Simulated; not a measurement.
# MnO2H2, a composed functional: a self-consistent calculation at fixed positions

Program: an electronic-structure code (development build), plane waves with its own PAW datasets. The cell is a known structure type with other elements put in, at an estimated volume. It was generated, and needn't be a real material.

## Input

Lengths are in Å, energies in eV and positions fractional. Keys for the starting density, mixing and convergence are left out.

```yaml
crystal:
  lattice:
    - [3.19561156, 0.0, 0.0]
    - [-1.59780578, 2.7674833, 0.0]
    - [0.0, 0.0, 4.70736488]
  atoms:
    - { symbol: Mn, position: [0.0, 0.0, 0.0], spin: 0.08 }
    - { symbol: O, position: [0.3333, 0.6667, 0.2153] }
    - { symbol: O, position: [0.6667, 0.3333, 0.7847] }
    - { symbol: H, position: [0.3333, 0.6667, 0.4537] }
    - { symbol: H, position: [0.6667, 0.3333, 0.5463] }
kpoints:
  mp_grid: { grid: [6, 6, 4], shift: [0, 0, 0] }
magnetization:
  spin_polarized: true
scf:
  occupations: { method: fermi_dirac }
hamiltonian:
  pseudopotentials: { kind: paw }
  xc:
    exchange: pbe
    correlation: pbe
    exx: { coeff: 0.481, omega: 0.25 }
basis:
  ecutwfc: 420
```

## Result

- Free energy: -5065.3632 eV per cell, -1013.0726 eV per atom (its zero depends on the PAW datasets)
- Energy extrapolated to zero smearing: -5065.3632 eV per cell
- Valence electrons: 29
- k-points at the start of the run: 47
- Spin: collinear
- Total spin moment of the cell: about 5.0 μB

Electrons near each atom are the smooth valence density's integral over a sphere (radii in Å: Mn 1.40, O 0.95, H 0.66). The spheres may overlap, only waves up to 11 Å⁻¹ are summed, and the values aren't ionic charges. The spin moments are the program's own, from other spheres that don't overlap.

| Atom | Electrons | Spin moment, μB |
|---|---|---|
| Mn 1 | 14.43 | 4.26 |
| O 2 | 5.84 | 0.05 |
| O 3 | 5.84 | 0.05 |
| H 4 | 0.74 | 0.01 |
| H 5 | 0.74 | 0.01 |

Long-wave Fourier components of the smooth valence density, as its integral over the cell times exp(-iG·r), in electrons:

| h k l | d, Å | Re | Im |
|---|---|---|---|
| 0 0 1 | 4.707 | 13.6 | 0.00 |
| 0 1 0 | 2.768 | 5.15 | 0.00 |
| 1 0 0 | 2.768 | 5.15 | 0.00 |
| 1 -1 0 | 2.768 | 5.14 | 0.00 |
| 0 1 1 | 2.386 | 15.1 | 0.00 |
| 0 1 -1 | 2.386 | 1.91 | 0.00 |
| 1 0 1 | 2.386 | 1.91 | 0.00 |
| 1 0 -1 | 2.386 | 15.1 | 0.00 |
| 1 -1 1 | 2.386 | 15.1 | 0.00 |
| 1 -1 -1 | 2.386 | 1.91 | 0.00 |
| 0 0 2 | 2.354 | 2.58 | 0.00 |
| 0 1 2 | 1.793 | 10.6 | 0.00 |
| 0 1 -2 | 1.793 | 7.37 | 0.00 |
| 1 0 2 | 1.793 | 7.37 | 0.00 |

This state isn't known to be the ground state.
